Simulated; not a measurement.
# Ca2Sb4, r2SCAN: a self-consistent calculation at fixed positions

Program: an electronic-structure code (development build), plane waves with its own PAW datasets. The cell is a known structure type with other elements put in, at an estimated volume. It was generated, and needn't be a real material.

## Input

Lengths are in Å, energies in eV and positions fractional. Keys for the starting density, mixing and convergence are left out.

```yaml
crystal:
  lattice:
    - [4.583102, 0.0, 0.0]
    - [2.291551, -8.327547, 0.0]
    - [0.0, 0.0, -4.500847]
  atoms:
    - { symbol: Ca, position: [0.0974, 0.8052, 0.75] }
    - { symbol: Ca, position: [0.9026, 0.1948, 0.25] }
    - { symbol: Sb, position: [0.4342, 0.1316, 0.75] }
    - { symbol: Sb, position: [0.5658, 0.8684, 0.25] }
    - { symbol: Sb, position: [0.7449, 0.5102, 0.75] }
    - { symbol: Sb, position: [0.2551, 0.4898, 0.25] }
kpoints:
  mp_grid: { grid: [4, 2, 4], shift: [0.0, 0.5, 0.5] }
magnetization:
  spin_polarized: false
scf:
  occupations: { method: fermi_dirac }
  lower_state_search: "off"
hamiltonian:
  pseudopotentials: { kind: paw }
  xc: r2scan
basis:
  ecutwfc: 500
```

## Result

- Free energy: -29643.9383 eV per cell, -4940.6564 eV per atom (its zero depends on the PAW datasets)
- Energy extrapolated to zero smearing: -29643.9044 eV per cell
- Valence electrons: 80
- k-points at the start of the run: 8
- Spin: not polarised

Electrons near each atom are the smooth valence density's integral over a sphere (radii in Å: Ca 1.40, Sb 1.40). The spheres may overlap, only waves up to 11 Å⁻¹ are summed, and the values aren't ionic charges.

| Atom | Electrons |
|---|---|
| Ca 1 | 8.40 |
| Ca 2 | 8.40 |
| Sb 3 | 13.08 |
| Sb 4 | 13.08 |
| Sb 5 | 13.02 |
| Sb 6 | 13.02 |

Long-wave Fourier components of the smooth valence density, as the integral over the cell of the density times exp(-iG·r), in electrons:

| h k l | d, Å | Re | Im |
|---|---|---|---|
| 0 1 0 | 8.328 | -2.75 | 0.00 |
| 1 0 0 | 4.419 | -9.85 | 0.00 |
| 1 1 0 | 4.419 | -9.84 | 0.00 |
| 0 2 0 | 4.164 | 9.27 | 0.00 |
| 0 1 1 | 3.959 | 1.80 | 0.00 |
| 0 1 -1 | 3.959 | -1.80 | 0.00 |
| 1 -1 0 | 3.534 | -7.89 | 0.00 |
| 1 2 0 | 3.534 | -7.89 | 0.00 |
| 1 0 1 | 3.153 | -4.49 | 0.00 |
| 1 0 -1 | 3.153 | 4.49 | 0.00 |
| 1 1 1 | 3.153 | 4.48 | 0.00 |
| 1 1 -1 | 3.153 | -4.48 | 0.00 |
| 0 2 1 | 3.057 | 13.2 | 0.00 |
| 0 2 -1 | 3.057 | -13.2 | 0.00 |

This state isn't known to be the ground state.
